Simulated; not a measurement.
# Sc4Nb4Hg6, a composed functional: a self-consistent calculation at fixed positions

Program: an electronic-structure code (development build), plane waves with its own PAW datasets. The cell is a known structure type with other elements put in, at an estimated volume. It was generated, and needn't be a real material.

## Input

Lengths are in Å, energies in eV and positions fractional. Keys for the starting density, mixing and convergence are left out.

```yaml
crystal:
  lattice:
    - [-4.33857563, 4.33857563, 4.33857563]
    - [4.33857563, -4.33857563, 4.33857563]
    - [4.33857563, 4.33857563, -4.33857563]
  atoms:
    - { symbol: Sc, position: [0.548, 0.548, 0.548] }
    - { symbol: Sc, position: [0.5, 0.0, 0.952] }
    - { symbol: Sc, position: [0.952, 0.5, 0.0] }
    - { symbol: Sc, position: [0.0, 0.952, 0.5] }
    - { symbol: Nb, position: [0.04, 0.04, 0.04] }
    - { symbol: Nb, position: [0.5, 0.0, 0.46] }
    - { symbol: Nb, position: [0.46, 0.5, 0.0] }
    - { symbol: Nb, position: [0.0, 0.46, 0.5] }
    - { symbol: Hg, position: [0.25, 0.554, 0.304] }
    - { symbol: Hg, position: [0.75, 0.946, 0.196] }
    - { symbol: Hg, position: [0.304, 0.25, 0.554] }
    - { symbol: Hg, position: [0.196, 0.75, 0.946] }
    - { symbol: Hg, position: [0.554, 0.304, 0.25] }
    - { symbol: Hg, position: [0.946, 0.196, 0.75] }
kpoints:
  mp_grid: { grid: [3, 3, 3], shift: [0.5, 0.5, 0.5] }
magnetization:
  spin_polarized: false
scf:
  occupations: { method: fermi_dirac, width: 0.0583 }
  lower_state_search: "off"
hamiltonian:
  pseudopotentials: { kind: paw }
  xc: { exchange: { rpbe: 0.83, b88: 0.17 }, correlation: lyp }
basis:
  ecutwfc: 420
```

## Result

- Free energy: -109691.3788 eV per cell, -7835.0985 eV per atom (its zero depends on the PAW datasets)
- Energy extrapolated to zero smearing: -109691.2959 eV per cell
- Valence electrons: 216
- k-points at the start of the run: 4
- Spin: not polarised

Electrons near each atom are the smooth valence density's integral over a sphere (radii in Å: Sc 1.40, Nb 1.40, Hg 1.40). The spheres may overlap, only waves up to 11 Å⁻¹ are summed, and the values aren't ionic charges.

| Atom | Electrons |
|---|---|
| Sc 1 | 9.94 |
| Sc 2 | 9.94 |
| Sc 3 | 9.94 |
| Sc 4 | 9.94 |
| Nb 5 | 11.05 |
| Nb 6 | 11.05 |
| Nb 7 | 11.05 |
| Nb 8 | 11.05 |
| Hg 9 | 19.01 |
| Hg 10 | 19.01 |
| Hg 11 | 19.01 |
| Hg 12 | 19.01 |
| Hg 13 | 19.01 |
| Hg 14 | 19.01 |

Long-wave Fourier components of the smooth valence density, as its integral over the cell times exp(-iG·r), in electrons:

| h k l | d, Å | Re | Im |
|---|---|---|---|
| 0 0 1 | 6.136 | 0.00 | -21.5 |
| 0 1 0 | 6.136 | 0.00 | -21.5 |
| 0 1 -1 | 6.136 | 0.00 | 21.5 |
| 1 0 0 | 6.136 | 0.00 | -21.5 |
| 1 0 -1 | 6.136 | 0.00 | -21.5 |
| 1 -1 0 | 6.136 | 0.00 | 21.5 |
| 1 1 -1 | 4.339 | -19.6 | 0.00 |
| 1 -1 1 | 4.339 | -19.6 | 0.00 |
| 1 -1 -1 | 4.339 | -19.6 | 0.00 |
| 0 1 1 | 3.542 | 15.5 | 28.1 |
| 0 1 -2 | 3.542 | 15.5 | 28.1 |
| 0 2 -1 | 3.542 | -15.5 | 28.1 |
| 1 0 1 | 3.542 | 15.5 | 28.1 |
| 1 0 -2 | 3.542 | -15.5 | -28.1 |

This state isn't known to be the ground state.
